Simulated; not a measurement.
# Ge2P2Cl2, PBE: a self-consistent calculation at fixed positions

Program: an electronic-structure code (development build), plane waves with its own PAW datasets. The cell is a known structure type with other elements put in, at an estimated volume. It was generated, and needn't be a real material.

## Input

Lengths are in Å, energies in eV and positions fractional. Keys for the starting density, mixing and convergence are left out.

```yaml
crystal:
  lattice:
    - [3.942299, 0.0, 0.0]
    - [0.0, 3.931409, 0.0]
    - [0.0, 0.0, 8.352883]
  atoms:
    - { symbol: Ge, position: [0.0, 0.5, 0.07] }
    - { symbol: Ge, position: [0.5, 0.0, 0.93] }
    - { symbol: P, position: [0.0, 0.0, 0.94] }
    - { symbol: P, position: [0.5, 0.5, 0.06] }
    - { symbol: Cl, position: [0.0, 0.0, 0.3] }
    - { symbol: Cl, position: [0.5, 0.5, 0.7] }
kpoints:
  mp_grid: { grid: [5, 5, 2], shift: [0.0, 0.0, 0.0] }
magnetization:
  spin_polarized: false
scf:
  occupations: { method: fermi_dirac }
  lower_state_search: "off"
hamiltonian:
  pseudopotentials: { kind: paw }
  xc: pbe
basis:
  ecutwfc: 420
```

## Result

- Free energy: -12253.4856 eV per cell, -2042.2476 eV per atom (its zero depends on the PAW datasets)
- Energy extrapolated to zero smearing: -12253.4513 eV per cell
- Valence electrons: 52
- k-points at the start of the run: 18
- Spin: not polarised

Electrons near each atom are the smooth valence density's integral over a sphere (radii in Å: Ge 1.40, P 1.39, Cl 1.28). The spheres may overlap, only waves up to 11 Å⁻¹ are summed, and the values aren't ionic charges.

| Atom | Electrons |
|---|---|
| Ge 1 | 14.15 |
| Ge 2 | 14.15 |
| P 3 | 5.76 |
| P 4 | 5.76 |
| Cl 5 | 6.10 |
| Cl 6 | 6.10 |

Long-wave Fourier components of the smooth valence density, as its integral over the cell times exp(-iG·r), in electrons:

| h k l | d, Å | Re | Im |
|---|---|---|---|
| 0 0 1 | 8.353 | 27.8 | 0.00 |
| 0 0 2 | 4.176 | 10.8 | 0.00 |
| 1 0 1 | 3.565 | 0.00 | -15.3 |
| 1 0 -1 | 3.565 | 0.00 | 15.3 |
| 0 1 1 | 3.557 | 0.00 | 2.45 |
| 0 1 -1 | 3.557 | 0.00 | -2.45 |
| 1 0 2 | 2.867 | 0.00 | -8.53 |
| 1 0 -2 | 2.867 | 0.00 | 8.53 |
| 0 1 2 | 2.863 | 0.00 | 20.5 |
| 0 1 -2 | 2.863 | 0.00 | -20.5 |
| 0 0 3 | 2.784 | 11.3 | 0.00 |
| 1 1 0 | 2.784 | -9.15 | 0.00 |
| 1 -1 0 | 2.784 | -9.15 | 0.00 |
| 1 1 1 | 2.641 | -15.3 | 0.00 |

This state isn't known to be the ground state.
